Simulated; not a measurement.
# Hg2Cl8PdRb2, PBE +U: a self-consistent calculation at fixed positions

Program: an electronic-structure code (development build), plane waves with its own PAW datasets. The cell matches entry 1530145 of the Crystallography Open Database, at 1.028 times its volume per atom.

## Input

Lengths are in Å, energies in eV and positions fractional. Keys for the starting density, mixing and convergence are left out.

```yaml
crystal:
  lattice:
    - [5.7838, 3.444949, 0.0]
    - [5.7838, -3.444949, 0.0]
    - [3.392036, 0.0, -9.339823]
  atoms:
    - { symbol: Hg, position: [0.1336, 0.1336, 0.6018] }
    - { symbol: Hg, position: [0.8664, 0.8664, 0.3982] }
    - { symbol: Cl, position: [0.9191, 0.9191, 0.691] }
    - { symbol: Cl, position: [0.0809, 0.0809, 0.309] }
    - { symbol: Cl, position: [0.8981, 0.3693, 0.865] }
    - { symbol: Cl, position: [0.6307, 0.1019, 0.135] }
    - { symbol: Cl, position: [0.1019, 0.6307, 0.135] }
    - { symbol: Cl, position: [0.3693, 0.8981, 0.865] }
    - { symbol: Pd, position: [0.0, 0.0, 0.0] }
    - { symbol: Rb, position: [0.3732, 0.3732, 0.8335] }
    - { symbol: Rb, position: [0.6268, 0.6268, 0.1665] }
    - { symbol: Cl, position: [0.3472, 0.3472, 0.499] }
    - { symbol: Cl, position: [0.6528, 0.6528, 0.501] }
kpoints:
  mp_grid: { grid: [3, 3, 2], shift: [0.0, 0.0, 0.0] }
magnetization:
  spin_polarized: false
scf:
  occupations: { method: cold, width: 0.1524 }
  lower_state_search: "off"
hamiltonian:
  pseudopotentials: { kind: paw }
  xc: pbe
  hubbard:
    projectors: all-electron-ortho-atomic
    sites: [{ species: Pd, l: d, u_eff: 1.92 }]
basis:
  ecutwfc: 420
```

## Result

- Free energy: -49783.3059 eV per cell, -3829.4851 eV per atom (its zero depends on the PAW datasets)
- Energy extrapolated to zero smearing: -49783.3059 eV per cell
- Valence electrons: 132
- k-points at the start of the run: 8
- Spin: not polarised

Electrons near each atom are the smooth valence density's integral over a sphere (radii in Å: Hg 1.40, Cl 1.28, Pd 1.40, Rb 1.40). The spheres may overlap, only waves up to 11 Å⁻¹ are summed, and the values aren't ionic charges.

| Atom | Electrons |
|---|---|
| Hg 1 | 18.54 |
| Hg 2 | 18.54 |
| Cl 3 | 6.21 |
| Cl 4 | 6.21 |
| Cl 5 | 6.23 |
| Cl 6 | 6.23 |
| Cl 7 | 6.23 |
| Cl 8 | 6.23 |
| Pd 9 | 17.38 |
| Rb 10 | 7.46 |
| Rb 11 | 7.46 |
| Cl 12 | 6.21 |
| Cl 13 | 6.21 |

Eigenvalues of the Hubbard occupation matrices (for one spin):

- Pd 9 4d: 0.55 0.98 0.99 0.99 0.99

Long-wave Fourier components of the smooth valence density, as its integral over the cell times exp(-iG·r), in electrons:

| h k l | d, Å | Re | Im |
|---|---|---|---|
| 0 0 1 | 9.340 | -5.48 | 0.00 |
| 1 0 0 | 5.820 | 34.0 | 0.00 |
| 0 1 0 | 5.820 | 34.0 | 0.00 |
| 1 1 1 | 5.603 | 35.2 | 0.00 |
| 1 1 0 | 5.436 | 11.1 | 0.00 |
| 1 0 1 | 5.402 | 15.8 | 0.00 |
| 0 1 1 | 5.402 | 15.8 | 0.00 |
| 0 0 2 | 4.670 | 17.9 | 0.00 |
| 0 1 -1 | 4.578 | -21.3 | 0.00 |
| 1 0 -1 | 4.578 | -21.3 | 0.00 |
| 1 1 2 | 4.352 | -7.82 | 0.00 |
| 1 1 -1 | 4.126 | 1.54 | 0.00 |
| 0 1 2 | 4.018 | 1.81 | 0.00 |
| 1 0 2 | 4.018 | 1.81 | 0.00 |

This state isn't known to be the ground state.
